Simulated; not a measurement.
# Hg2Br2S2W3Al6, a composed functional: a self-consistent calculation at fixed positions

Program: an electronic-structure code (development build), plane waves with its own PAW datasets. The cell is a stack of two films. It was generated, and needn't be a real material.

## Input

Lengths are in Å, energies in eV and positions fractional. Keys for the starting density, mixing and convergence are left out.

```yaml
crystal:
  lattice:
    - [6.301562, 0.001979, 0.000837]
    - [0.001389, 4.424978, -0.002588]
    - [0.001723, -0.007589, 12.974379]
  atoms:
    - { symbol: Hg, position: [0.51352, 0.296052, 0.558981] }
    - { symbol: Hg, position: [0.411644, 0.804151, 0.301588] }
    - { symbol: Br, position: [0.174598, 0.26515, 0.44175] }
    - { symbol: Br, position: [0.705828, 0.827174, 0.416635] }
    - { symbol: S, position: [0.815803, 0.337269, 0.059195] }
    - { symbol: S, position: [0.100645, 0.822633, 0.221144] }
    - { symbol: W, position: [0.764304, 0.728189, 0.771862] }
    - { symbol: W, position: [0.433207, 0.191901, 0.774442] }
    - { symbol: W, position: [0.121419, 0.438656, 0.942117] }
    - { symbol: Al, position: [0.779907, 0.19273, 0.659695] }
    - { symbol: Al, position: [0.439341, 0.738543, 0.893603] }
    - { symbol: Al, position: [0.105809, 0.949718, 0.838229] }
    - { symbol: Al, position: [0.801909, 0.182664, 0.895316] }
    - { symbol: Al, position: [0.454075, 0.69708, 0.66203] }
    - { symbol: Al, position: [0.151313, 0.438251, 0.723856] }
kpoints:
  mp_grid: { grid: [3, 4, 2], shift: [0.5, 0.0, 0.5] }
magnetization:
  spin_polarized: false
scf:
  occupations: { method: fermi_dirac }
  lower_state_search: "off"
hamiltonian:
  pseudopotentials: { kind: paw }
  xc: { exchange: { rpbe: 0.29, rpw86: 0.71 }, correlation: lda }
basis:
  ecutwfc: 420
```

## Result

- Free energy: -70423.5371 eV per cell, -4694.9025 eV per atom (its zero depends on the PAW datasets)
- Energy extrapolated to zero smearing: -70423.3543 eV per cell
- Valence electrons: 126
- k-points at the start of the run: 12
- Spin: not polarised

Electrons near each atom are the smooth valence density's integral over a sphere (radii in Å: Hg 1.40, Br 1.40, S 1.32, W 1.40, Al 1.40). The spheres may overlap, only waves up to 11 Å⁻¹ are summed, and the values aren't ionic charges.

| Atom | Electrons |
|---|---|
| Hg 1 | 18.98 |
| Hg 2 | 18.75 |
| Br 3 | 6.08 |
| Br 4 | 6.16 |
| S 5 | 5.31 |
| S 6 | 5.23 |
| W 7 | 12.69 |
| W 8 | 12.87 |
| W 9 | 12.44 |
| Al 10 | 2.73 |
| Al 11 | 2.51 |
| Al 12 | 2.97 |
| Al 13 | 2.74 |
| Al 14 | 2.83 |
| Al 15 | 2.80 |

Long-wave Fourier components of the smooth valence density, as its integral over the cell times exp(-iG·r), in electrons:

| h k l | d, Å | Re | Im |
|---|---|---|---|
| 0 0 1 | 12.974 | -11.0 | 19.6 |
| 0 0 2 | 6.487 | -13.1 | 18.9 |
| 1 0 0 | 6.302 | -26.5 | -7.38 |
| 1 0 1 | 5.669 | 16.2 | -4.75 |
| 1 0 -1 | 5.668 | 41.4 | 1.53 |
| 1 0 2 | 4.521 | 21.4 | 6.14 |
| 1 0 -2 | 4.519 | 0.32 | -1.70 |
| 0 1 0 | 4.425 | -4.46 | -3.84 |
| 0 0 3 | 4.325 | 0.15 | 6.04 |
| 0 1 -1 | 4.190 | -29.9 | 13.4 |
| 0 1 1 | 4.187 | 15.1 | -4.99 |
| 0 1 -2 | 3.658 | 0.33 | -34.2 |
| 0 1 2 | 3.654 | -33.3 | -25.8 |
| 1 1 0 | 3.622 | -14.4 | 5.35 |

This state isn't known to be the ground state.
